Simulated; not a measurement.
# GaHGeBe, r2SCAN: a self-consistent calculation at fixed positions

Program: an electronic-structure code (development build), plane waves with its own PAW datasets. The cell is a known structure type with other elements put in, at an estimated volume. It was generated, and needn't be a real material.

## Input

Lengths are in Å, energies in eV and positions fractional. Keys for the starting density, mixing and convergence are left out.

```yaml
crystal:
  lattice:
    - [1.865618, 3.231341, 0.0]
    - [-1.865618, 3.231341, 0.0]
    - [0.0, 0.0, 4.314262]
  atoms:
    - { symbol: Ga, position: [0.6667, 0.6666, 0.5652] }
    - { symbol: H, position: [0.6667, 0.6666, 0.9293] }
    - { symbol: Ge, position: [0.3333, 0.3334, 0.4243] }
    - { symbol: Be, position: [0.0, 0.0, 0.0] }
kpoints:
  mp_grid: { grid: [6, 6, 4], shift: [0.0, 0.0, 0.0] }
magnetization:
  spin_polarized: false
scf:
  occupations: { method: fermi_dirac }
  lower_state_search: "off"
hamiltonian:
  pseudopotentials: { kind: paw }
  xc: r2scan
basis:
  ecutwfc: 500
```

## Result

- Free energy: -8198.9404 eV per cell, -2049.7351 eV per atom (its zero depends on the PAW datasets)
- Energy extrapolated to zero smearing: -8198.9286 eV per cell
- Valence electrons: 30
- k-points at the start of the run: 47
- Spin: not polarised

Electrons near each atom are the smooth valence density's integral over a sphere (radii in Å: Ga 1.40, H 0.66, Ge 1.40, Be 1.31). The spheres may overlap, only waves up to 11 Å⁻¹ are summed, and the values aren't ionic charges.

| Atom | Electrons |
|---|---|
| Ga 1 | 12.80 |
| H 2 | 0.68 |
| Ge 3 | 13.41 |
| Be 4 | 1.20 |

Long-wave Fourier components of the smooth valence density, as its integral over the cell times exp(-iG·r), in electrons:

| h k l | d, Å | Re | Im |
|---|---|---|---|
| 0 0 1 | 4.314 | -18.3 | -0.68 |
| 0 1 0 | 3.231 | -9.67 | 0.05 |
| 1 1 0 | 3.231 | -9.66 | -0.05 |
| 1 0 0 | 3.231 | -9.66 | 0.05 |
| 0 1 1 | 2.586 | 1.06 | 0.86 |
| 0 1 -1 | 2.586 | 14.3 | 0.45 |
| 1 0 1 | 2.586 | 1.05 | 0.86 |
| 1 0 -1 | 2.586 | 14.3 | 0.45 |
| 1 1 1 | 2.586 | 14.3 | -0.45 |
| 1 1 -1 | 2.586 | 1.05 | -0.86 |
| 0 0 2 | 2.157 | 9.93 | 1.31 |
| 1 2 0 | 1.866 | 13.6 | 0.00 |
| 1 -1 0 | 1.866 | 13.6 | 0.00 |
| 2 1 0 | 1.866 | 13.6 | 0.00 |

This state isn't known to be the ground state.
